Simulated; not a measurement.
# PtCu3, a composed functional: a self-consistent calculation at fixed positions

Program: an electronic-structure code (development build), plane waves with its own PAW datasets. The cell is a slab in vacuum. It was generated, and needn't be a real material.

## Input

Lengths are in Å, energies in eV and positions fractional. Keys for the starting density, mixing and convergence are left out.

```yaml
crystal:
  lattice:
    - [3.82161, 0.0, 0.0]
    - [0.091097, 3.742417, 0.0]
    - [0.0, 0.0, 19.11249004]
  atoms:
    - { symbol: Pt, position: [0.961419, 0.931851, 0.44824565], spin: 0.0 }
    - { symbol: Cu, position: [0.025118, 0.479624, 0.5392941], spin: 1.0 }
    - { symbol: Cu, position: [0.406852, 0.013244, 0.55526465], spin: 1.0 }
    - { symbol: Cu, position: [0.509979, 0.531673, 0.44473535], spin: 1.0 }
kpoints:
  mp_grid: { grid: [5, 5, 1], shift: [0.0, 0.0, 0.0] }
magnetization:
  spin_polarized: true
scf:
  occupations: { method: fermi_dirac }
hamiltonian:
  pseudopotentials: { kind: paw }
  xc: { exchange: r2scan, correlation: pbesol }
efield:
  axis: 3
  dipole_correction: true
  amplitude: 0.028
basis:
  ecutwfc: 500
```

## Result

- Free energy: -32454.3893 eV per cell, -8113.5973 eV per atom (its zero depends on the PAW datasets)
- Energy extrapolated to zero smearing: -32454.3611 eV per cell
- Valence electrons: 75
- k-points at the start of the run: 13
- Spin: collinear, with every site's spin moment under 0.01 μB

Electrons near each atom are the smooth valence density's integral over a sphere (radii in Å: Pt 1.40, Cu 1.40). The spheres may overlap, only waves up to 11 Å⁻¹ are summed, and the values aren't ionic charges.

| Atom | Electrons |
|---|---|
| Pt 1 | 16.99 |
| Cu 2 | 18.59 |
| Cu 3 | 18.32 |
| Cu 4 | 18.56 |

Long-wave Fourier components of the smooth valence density, as its integral over the cell times exp(-iG·r), in electrons:

| h k l | d, Å | Re | Im |
|---|---|---|---|
| 0 0 1 | 19.113 | -70.6 | -1.08 |
| 0 0 2 | 9.556 | 58.1 | 1.62 |
| 0 0 3 | 6.371 | -40.0 | -1.26 |
| 0 0 4 | 4.778 | 19.5 | -0.04 |
| 0 0 5 | 3.822 | 0.48 | 2.03 |
| 1 0 0 | 3.821 | -0.71 | -7.23 |
| 1 0 1 | 3.746 | 5.13 | 7.55 |
| 1 0 -1 | 3.746 | -4.74 | 6.09 |
| 0 1 0 | 3.742 | -3.71 | 5.19 |
| 0 1 1 | 3.673 | 7.61 | -1.74 |
| 0 1 -1 | 3.673 | 0.19 | -7.87 |
| 1 0 2 | 3.547 | -7.85 | -7.31 |
| 1 0 -2 | 3.547 | 10.4 | -4.03 |
| 0 1 2 | 3.485 | -11.2 | -1.80 |

This state isn't known to be the ground state.
